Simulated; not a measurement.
# Cl8Mn2, PBE: a self-consistent calculation at fixed positions

Program: an electronic-structure code (development build), plane waves with its own PAW datasets. The cell is a known structure type with other elements put in, then strained and with its atoms displaced. It was generated, and needn't be a real material.

## Input

Lengths are in Å, energies in eV and positions fractional. Keys for the starting density, mixing and convergence are left out.

```yaml
crystal:
  lattice:
    - [0.126331, 6.791548, -0.078712]
    - [5.982576, -3.284846, 0.019054]
    - [-0.473986, 3.456373, -6.199626]
  atoms:
    - { symbol: Cl, position: [0.205238, 0.216275, 0.853213] }
    - { symbol: Cl, position: [0.803492, 0.785406, 0.159065] }
    - { symbol: Cl, position: [0.299234, 0.768639, 0.175932] }
    - { symbol: Cl, position: [0.739402, 0.247099, 0.811218] }
    - { symbol: Cl, position: [0.288952, 0.761193, 0.707111] }
    - { symbol: Cl, position: [0.215906, 0.258807, 0.305345] }
    - { symbol: Cl, position: [0.738364, 0.257321, 0.301438] }
    - { symbol: Cl, position: [0.770668, 0.774616, 0.705151] }
    - { symbol: Mn, position: [0.276734, 0.994826, 0.019834] }
    - { symbol: Mn, position: [0.707108, 0.97765, 0.004109] }
kpoints:
  mp_grid: { grid: [4, 3, 3], shift: [0.5, 0.5, 0.5] }
magnetization:
  spin_polarized: false
scf:
  occupations: { method: fermi_dirac }
  lower_state_search: "off"
hamiltonian:
  pseudopotentials: { kind: paw }
  xc: pbe
basis:
  ecutwfc: 420
```

## Result

- Free energy: -16437.5787 eV per cell, -1643.7579 eV per atom (its zero depends on the PAW datasets)
- Energy extrapolated to zero smearing: -16437.3073 eV per cell
- Valence electrons: 86
- k-points at the start of the run: 18
- Spin: not polarised

Electrons near each atom are the smooth valence density's integral over a sphere (radii in Å: Cl 1.28, Mn 1.40). The spheres may overlap, only waves up to 11 Å⁻¹ are summed, and the values aren't ionic charges.

| Atom | Electrons |
|---|---|
| Cl 1 | 6.07 |
| Cl 2 | 6.10 |
| Cl 3 | 6.19 |
| Cl 4 | 6.06 |
| Cl 5 | 6.08 |
| Cl 6 | 6.07 |
| Cl 7 | 6.05 |
| Cl 8 | 6.15 |
| Mn 9 | 14.35 |
| Mn 10 | 14.49 |

Long-wave Fourier components of the smooth valence density, as its integral over the cell times exp(-iG·r), in electrons:

| h k l | d, Å | Re | Im |
|---|---|---|---|
| 0 0 1 | 6.161 | 31.2 | -1.81 |
| 0 1 0 | 6.021 | 30.6 | 2.02 |
| 1 0 0 | 5.451 | -4.20 | 0.14 |
| 1 -1 1 | 5.387 | -3.75 | 0.00 |
| 1 0 1 | 5.358 | -6.92 | -1.00 |
| 1 -1 0 | 5.142 | -4.19 | 2.58 |
| 0 1 -1 | 4.500 | 27.7 | 3.56 |
| 0 1 1 | 4.136 | 22.8 | 1.92 |
| 1 -1 2 | 3.455 | -2.86 | 0.30 |
| 1 1 0 | 3.437 | -5.20 | -2.61 |
| 1 0 -1 | 3.426 | -2.24 | -0.61 |
| 2 -1 1 | 3.393 | -19.9 | -0.85 |
| 1 0 2 | 3.358 | -5.26 | 0.60 |
| 1 -2 1 | 3.347 | -2.25 | 2.78 |

This state isn't known to be the ground state.
